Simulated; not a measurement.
# Ta2F8Dy2, PBE: a self-consistent calculation at fixed positions

Program: an electronic-structure code (development build), plane waves with its own PAW datasets. The cell is a known structure type with other elements put in, at an estimated volume. It was generated, and needn't be a real material.

## Input

Lengths are in Å, energies in eV and positions fractional. Keys for the starting density, mixing and convergence are left out.

```yaml
crystal:
  lattice:
    - [5.509967, 0.0, 0.0]
    - [0.0, 5.66846, 0.0]
    - [-0.609069, 0.0, 5.280203]
  atoms:
    - { symbol: Ta, position: [0.25, 0.3069, 0.0] }
    - { symbol: Ta, position: [0.75, 0.6931, 0.0] }
    - { symbol: F, position: [0.4965, 0.4348, 0.2688] }
    - { symbol: F, position: [0.0035, 0.4348, 0.7312] }
    - { symbol: F, position: [0.5035, 0.5652, 0.7312] }
    - { symbol: F, position: [0.9965, 0.5652, 0.2688] }
    - { symbol: F, position: [0.0997, 0.0868, 0.2534] }
    - { symbol: F, position: [0.4003, 0.0868, 0.7466] }
    - { symbol: F, position: [0.9003, 0.9132, 0.7466] }
    - { symbol: F, position: [0.5997, 0.9132, 0.2534] }
    - { symbol: Dy, position: [0.25, 0.7656, 0.5] }
    - { symbol: Dy, position: [0.75, 0.2344, 0.5] }
kpoints:
  mp_grid: { grid: [4, 3, 4], shift: [0.5, 0.0, 0.0] }
magnetization:
  spin_polarized: false
scf:
  occupations: { method: cold, width: 0.2089 }
  lower_state_search: "off"
hamiltonian:
  pseudopotentials: { kind: paw }
  xc: pbe
basis:
  ecutwfc: 420
```

## Result

- Free energy: -47538.1682 eV per cell, -3961.5140 eV per atom (its zero depends on the PAW datasets)
- Energy extrapolated to zero smearing: -47538.0707 eV per cell
- Valence electrons: 122
- k-points at the start of the run: 16
- Spin: not polarised

Electrons near each atom are the smooth valence density's integral over a sphere (radii in Å: Ta 1.40, F 0.96, Dy 1.40). The spheres may overlap, only waves up to 11 Å⁻¹ are summed, and the values aren't ionic charges.

| Atom | Electrons |
|---|---|
| Ta 1 | 11.41 |
| Ta 2 | 11.41 |
| F 3 | 6.82 |
| F 4 | 6.82 |
| F 5 | 6.82 |
| F 6 | 6.82 |
| F 7 | 6.74 |
| F 8 | 6.74 |
| F 9 | 6.74 |
| F 10 | 6.74 |
| Dy 11 | 18.20 |
| Dy 12 | 18.20 |

Long-wave Fourier components of the smooth valence density, as its integral over the cell times exp(-iG·r), in electrons:

| h k l | d, Å | Re | Im |
|---|---|---|---|
| 0 1 0 | 5.668 | -5.44 | 0.00 |
| 0 0 1 | 5.280 | -16.7 | 0.00 |
| 1 1 0 | 3.938 | 6.73 | 0.00 |
| 1 -1 0 | 3.938 | -6.73 | 0.00 |
| 0 1 1 | 3.864 | -6.67 | 0.00 |
| 0 1 -1 | 3.864 | -6.67 | 0.00 |
| 1 1 -1 | 3.289 | -39.6 | 0.00 |
| 1 -1 -1 | 3.289 | 39.6 | 0.00 |
| 1 1 1 | 3.039 | -38.5 | 0.00 |
| 1 -1 1 | 3.039 | 38.5 | 0.00 |
| 0 2 0 | 2.834 | -9.27 | 0.00 |
| 2 0 0 | 2.737 | -8.71 | 0.00 |
| 0 0 2 | 2.640 | -4.74 | 0.00 |
| 2 0 -1 | 2.552 | 27.4 | 0.00 |

This state isn't known to be the ground state.
